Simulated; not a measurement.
# Al2O4H4, a composed functional: a self-consistent calculation at fixed positions

Program: an electronic-structure code (development build), plane waves with its own PAW datasets. The cell is strained, with displaced atoms. It was generated, and needn't be a real material.

## Input

Lengths are in Å, energies in eV and positions fractional. Keys for the starting density, mixing and convergence are left out.

```yaml
crystal:
  lattice:
    - [2.934139, 0.048747, -0.07174]
    - [1.363339, -6.163442, 0.120612]
    - [0.092518, 0.094835, -3.641569]
  atoms:
    - { symbol: Al, position: [0.690615, 0.620007, 0.746835] }
    - { symbol: Al, position: [0.303736, 0.383232, 0.233066] }
    - { symbol: O, position: [0.272477, 0.425829, 0.734583] }
    - { symbol: O, position: [0.691246, 0.56983, 0.240496] }
    - { symbol: O, position: [0.087745, 0.837775, 0.747349] }
    - { symbol: O, position: [0.940524, 0.180309, 0.257551] }
    - { symbol: H, position: [0.004739, 0.9668, 0.637869] }
    - { symbol: H, position: [0.94185, 0.058625, 0.099216] }
    - { symbol: H, position: [0.946079, 0.03711, 0.399086] }
    - { symbol: H, position: [0.962993, 0.952246, 0.886598] }
kpoints:
  mp_grid: { grid: [6, 3, 5], shift: [0.5, 0.5, 0.5] }
magnetization:
  spin_polarized: false
scf:
  occupations: { method: fermi_dirac }
  lower_state_search: "off"
hamiltonian:
  pseudopotentials: { kind: paw }
  xc: { exchange: rpbe, correlation: lda }
basis:
  ecutwfc: 420
```

## Result

- Free energy: -3474.8840 eV per cell, -347.4884 eV per atom (its zero depends on the PAW datasets)
- Energy extrapolated to zero smearing: -3474.8680 eV per cell
- Valence electrons: 34
- k-points at the start of the run: 45
- Spin: not polarised

Electrons near each atom are the smooth valence density's integral over a sphere (radii in Å: Al 1.40, O 0.95, H 0.66). The spheres may overlap, only waves up to 11 Å⁻¹ are summed, and the values aren't ionic charges.

| Atom | Electrons |
|---|---|
| Al 1 | 3.89 |
| Al 2 | 4.32 |
| O 3 | 6.03 |
| O 4 | 6.04 |
| O 5 | 6.31 |
| O 6 | 6.19 |
| H 7 | 1.41 |
| H 8 | 1.27 |
| H 9 | 1.05 |
| H 10 | 1.52 |

Long-wave Fourier components of the smooth valence density, as its integral over the cell times exp(-iG·r), in electrons:

| h k l | d, Å | Re | Im |
|---|---|---|---|
| 0 1 0 | 6.179 | -4.31 | -0.53 |
| 0 0 1 | 3.635 | -0.44 | 0.12 |
| 0 1 -1 | 3.204 | 5.09 | -0.28 |
| 0 2 0 | 3.090 | 3.03 | 0.62 |
| 0 1 1 | 3.067 | -5.07 | 1.08 |
| 1 0 0 | 2.872 | 7.43 | -0.33 |
| 1 1 0 | 2.831 | 7.14 | -0.71 |
| 1 -1 0 | 2.424 | 7.21 | 1.07 |
| 0 2 -1 | 2.414 | 12.7 | -1.09 |
| 1 2 0 | 2.353 | 5.43 | 1.23 |
| 1 0 1 | 2.321 | 10.3 | 1.25 |
| 0 2 1 | 2.298 | -12.3 | 0.28 |
| 1 1 1 | 2.273 | -11.6 | -0.68 |
| 1 1 -1 | 2.196 | 10.9 | -0.22 |

This state isn't known to be the ground state.
